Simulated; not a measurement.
# S6O2N4, r2SCAN: a self-consistent calculation at fixed positions

Program: an electronic-structure code (development build), plane waves with its own PAW datasets. The cell is a known structure type with other elements put in, at an estimated volume, with no exact symmetry. It was generated, and needn't be a real material.

## Input

Lengths are in Å, energies in eV and positions fractional. Keys for the starting density, mixing and convergence are left out.

```yaml
crystal:
  lattice:
    - [3.72947259, 4.57865376, 0.00474784]
    - [3.748929, -4.5947109, 0.16978132]
    - [2.88030863, 0.10687804, -6.52179119]
  atoms:
    - { symbol: S, position: [0.442632, 0.267071, 0.796328] }
    - { symbol: S, position: [0.277507, 0.434057, 0.279901] }
    - { symbol: O, position: [0.212023, 0.171215, 0.986973] }
    - { symbol: O, position: [0.18649, 0.228689, 0.489405] }
    - { symbol: S, position: [0.448369, 0.970472, 0.667032] }
    - { symbol: S, position: [0.967442, 0.439173, 0.176276] }
    - { symbol: "N", position: [0.600078, 0.840658, 0.812279] }
    - { symbol: "N", position: [0.857503, 0.626499, 0.293665] }
    - { symbol: S, position: [0.746887, 0.978513, 0.910144] }
    - { symbol: S, position: [0.984996, 0.745574, 0.401369] }
    - { symbol: "N", position: [0.683176, 0.24565, 0.875824] }
    - { symbol: "N", position: [0.248507, 0.669534, 0.360934] }
kpoints:
  mp_grid: { grid: [4, 3, 3], shift: [0.5, 0.0, 0.0] }
magnetization:
  spin_polarized: false
scf:
  occupations: { method: gaussian, width: 0.0925 }
  lower_state_search: "off"
hamiltonian:
  pseudopotentials: { kind: paw }
  xc: r2scan
basis:
  ecutwfc: 500
```

## Result

- Free energy: -8102.8144 eV per cell, -675.2345 eV per atom (its zero depends on the PAW datasets)
- Energy extrapolated to zero smearing: -8102.8144 eV per cell
- Valence electrons: 68
- k-points at the start of the run: 18
- Spin: not polarised

Electrons near each atom are the smooth valence density's integral over a sphere (radii in Å: S 1.32, O 0.95, N 1.02). The spheres may overlap, only waves up to 11 Å⁻¹ are summed, and the values aren't ionic charges.

| Atom | Electrons |
|---|---|
| S 1 | 6.61 |
| S 2 | 6.53 |
| O 3 | 5.79 |
| O 4 | 5.73 |
| S 5 | 5.60 |
| S 6 | 5.72 |
| N 7 | 5.32 |
| N 8 | 5.50 |
| S 9 | 6.49 |
| S 10 | 6.79 |
| N 11 | 5.08 |
| N 12 | 5.15 |

Long-wave Fourier components of the smooth valence density, as its integral over the cell times exp(-iG·r), in electrons:

| h k l | d, Å | Re | Im |
|---|---|---|---|
| 0 0 1 | 6.584 | 1.18 | -0.84 |
| 0 1 0 | 5.566 | 0.54 | -6.08 |
| 1 0 0 | 5.472 | 0.40 | -6.44 |
| 1 0 1 | 5.098 | -12.6 | -9.90 |
| 0 1 1 | 5.020 | 13.2 | 10.4 |
| 1 -1 0 | 4.585 | 0.04 | 0.39 |
| 1 -1 1 | 3.826 | -1.80 | 1.99 |
| 0 1 -1 | 3.753 | -2.25 | -23.8 |
| 1 -1 -1 | 3.702 | 1.80 | 2.35 |
| 1 1 1 | 3.697 | 1.88 | -0.74 |
| 1 0 -1 | 3.665 | 2.53 | 24.2 |
| 1 1 0 | 3.455 | -15.5 | 4.38 |
| 1 0 2 | 3.339 | 3.27 | -8.03 |
| 0 0 2 | 3.292 | -2.83 | 15.7 |

This state isn't known to be the ground state.
